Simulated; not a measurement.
# ITmO4Bi2, r2SCAN +U: a self-consistent calculation at fixed positions

Program: an electronic-structure code (development build), plane waves with its own PAW datasets. The cell is strained, with displaced atoms. It was generated, and needn't be a real material.

## Input

Lengths are in Å, energies in eV and positions fractional. Keys for the starting density, mixing and convergence are left out.

```yaml
crystal:
  lattice:
    - [3.965815, 0.047698, 0.034182]
    - [0.047698, 3.902913, 0.127499]
    - [0.084098, 0.313692, 9.646157]
  atoms:
    - { symbol: I, position: [0.975442, 0.022451, 0.501654] }
    - { symbol: Tm, position: [0.032366, 0.966058, 0.993527] }
    - { symbol: O, position: [0.532089, 0.984197, 0.863031] }
    - { symbol: O, position: [0.964066, 0.509193, 0.846035] }
    - { symbol: O, position: [0.52271, 0.010866, 0.11381] }
    - { symbol: O, position: [0.016647, 0.481634, 0.135942] }
    - { symbol: Bi, position: [0.454659, 0.476351, 0.741021] }
    - { symbol: Bi, position: [0.518193, 0.490521, 0.273011] }
kpoints:
  mp_grid: { grid: [5, 5, 2], shift: [0.0, 0.0, 0.0] }
magnetization:
  spin_polarized: false
scf:
  occupations: { method: fermi_dirac, width: 0.017 }
hamiltonian:
  pseudopotentials: { kind: paw }
  xc: r2scan
  hubbard:
    projectors: all-electron-ortho-atomic
    sites: [{ species: Tm, l: f, u_eff: 5.08 }]
basis:
  ecutwfc: 500
```

## Result

- Free energy: -47549.0415 eV per cell, -5943.6302 eV per atom (its zero depends on the PAW datasets)
- Energy extrapolated to zero smearing: -47549.0415 eV per cell
- Valence electrons: 94
- k-points at the start of the run: 26
- Spin: not polarised

Electrons near each atom are the smooth valence density's integral over a sphere (radii in Å: I 1.40, Tm 1.40, O 0.95, Bi 1.40). The spheres may overlap, only waves up to 11 Å⁻¹ are summed, and the values aren't ionic charges.

| Atom | Electrons |
|---|---|
| I 1 | 15.15 |
| Tm 2 | 20.77 |
| O 3 | 5.68 |
| O 4 | 5.70 |
| O 5 | 5.62 |
| O 6 | 5.63 |
| Bi 7 | 12.69 |
| Bi 8 | 12.50 |

Eigenvalues of the Hubbard occupation matrices (for one spin):

- Tm 2 4f: 0.07 1.00 1.00 1.00 1.00 1.00 1.00

Long-wave Fourier components of the smooth valence density, as its integral over the cell times exp(-iG·r), in electrons:

| h k l | d, Å | Re | Im |
|---|---|---|---|
| 0 0 1 | 9.630 | 18.5 | 2.18 |
| 0 0 2 | 4.815 | 8.22 | 2.79 |
| 1 0 0 | 3.965 | 10.4 | -0.95 |
| 0 1 0 | 3.896 | 10.1 | -0.13 |
| 0 1 1 | 3.696 | 7.53 | 6.28 |
| 1 0 1 | 3.687 | 8.49 | -2.99 |
| 1 0 -1 | 3.645 | 4.18 | -4.61 |
| 0 1 -1 | 3.533 | 8.69 | 4.31 |
| 0 0 3 | 3.210 | -4.78 | -1.35 |
| 0 1 2 | 3.130 | 42.2 | 3.31 |
| 1 0 2 | 3.085 | 36.9 | -1.17 |
| 1 0 -2 | 3.037 | 40.3 | -0.02 |
| 0 1 -2 | 2.937 | 43.6 | 3.30 |
| 1 1 0 | 2.812 | 21.3 | 3.52 |

This state isn't known to be the ground state.
